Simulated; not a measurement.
# DyO6C3H3, PBE +U: a self-consistent calculation at fixed positions

Program: an electronic-structure code (development build), plane waves with its own PAW datasets. The cell matches entry 1562211 of the Crystallography Open Database, at 1.012 times its volume per atom.

## Input

Lengths are in Å, energies in eV and positions fractional. Keys for the starting density, mixing and convergence are left out.

```yaml
crystal:
  lattice:
    - [5.21179085, 3.00902624, 1.32235139]
    - [-5.21179085, 3.00902624, 1.32235139]
    - [0.0, -6.01806252, 1.32235139]
  atoms:
    - { symbol: Dy, position: [0.06803, 0.06803, 0.06803] }
    - { symbol: O, position: [0.1817, 0.1818, 0.785] }
    - { symbol: O, position: [0.785, 0.1817, 0.1818] }
    - { symbol: O, position: [0.1818, 0.785, 0.1817] }
    - { symbol: O, position: [0.4791, 0.4792, 0.7302] }
    - { symbol: O, position: [0.7302, 0.4791, 0.4792] }
    - { symbol: O, position: [0.4792, 0.7302, 0.4791] }
    - { symbol: C, position: [0.4575, 0.4574, 0.9191] }
    - { symbol: C, position: [0.9191, 0.4575, 0.4574] }
    - { symbol: C, position: [0.4574, 0.9191, 0.4575] }
    - { symbol: H, position: [0.6628, 0.6627, 0.1751] }
    - { symbol: H, position: [0.1751, 0.6628, 0.6627] }
    - { symbol: H, position: [0.6627, 0.1751, 0.6628] }
kpoints:
  mp_grid: { grid: [5, 5, 5], shift: [0.5, 0.5, 0.5] }
magnetization:
  spin_polarized: true
scf:
  occupations: { method: fermi_dirac, width: 0.0465 }
hamiltonian:
  pseudopotentials: { kind: paw }
  xc: pbe
  hubbard:
    projectors: all-electron-ortho-atomic
    sites: [{ species: Dy, l: f, u_eff: 4.74 }]
basis:
  ecutwfc: 420
```

## Result

- Free energy: -14811.5468 eV per cell, -1139.3498 eV per atom (its zero depends on the PAW datasets)
- Energy extrapolated to zero smearing: -14811.5468 eV per cell
- Valence electrons: 71
- k-points at the start of the run: 23
- Spin: collinear
- Total spin moment of the cell: about 5.0 μB

Electrons near each atom are the smooth valence density's integral over a sphere (radii in Å: Dy 1.40, O 0.95, C 1.06, H 0.66). The spheres may overlap, only waves up to 11 Å⁻¹ are summed, and the values aren't ionic charges. The spin moments are the program's own, from other spheres that don't overlap.

| Atom | Electrons | Spin moment, μB |
|---|---|---|
| Dy 1 | 17.59 | 4.94 |
| O 2 | 5.99 | 0.00 |
| O 3 | 5.99 | 0.00 |
| O 4 | 5.99 | 0.00 |
| O 5 | 5.96 | 0.00 |
| O 6 | 5.96 | 0.00 |
| O 7 | 5.96 | 0.00 |
| C 8 | 5.74 | 0.00 |
| C 9 | 5.74 | 0.00 |
| C 10 | 5.74 | 0.00 |
| H 11 | 1.12 | 0.00 |
| H 12 | 1.12 | 0.00 |
| H 13 | 1.12 | 0.00 |

Eigenvalues of the Hubbard occupation matrices (spin up; spin down):

- Dy 1 4f: 1.00 1.00 1.00 1.00 1.00 1.00 1.00; 0.01 0.01 0.01 0.01 0.01 1.00 1.00

Long-wave Fourier components of the smooth valence density, as its integral over the cell times exp(-iG·r), in electrons:

| h k l | d, Å | Re | Im |
|---|---|---|---|
| 0 1 -1 | 5.212 | 14.8 | 0.00 |
| 1 0 -1 | 5.212 | 14.8 | 0.00 |
| 1 -1 0 | 5.212 | 14.8 | 0.00 |
| 0 0 1 | 3.632 | 4.48 | -5.84 |
| 0 1 0 | 3.632 | 4.48 | -5.84 |
| 1 0 0 | 3.632 | 4.48 | -5.84 |
| 1 1 -2 | 3.009 | -0.99 | -0.94 |
| 1 -2 1 | 3.009 | -0.99 | -0.94 |
| 2 -1 -1 | 3.009 | -0.99 | 0.94 |
| 1 1 -1 | 2.980 | 15.6 | 10.2 |
| 1 -1 1 | 2.980 | 15.6 | 10.2 |
| 1 -1 -1 | 2.980 | 15.6 | -10.2 |
| 0 2 -2 | 2.606 | 20.3 | 0.01 |
| 2 0 -2 | 2.606 | 20.3 | -0.01 |

This state isn't known to be the ground state. An open f shell has many self-consistent states, and a run often ends in a higher one.
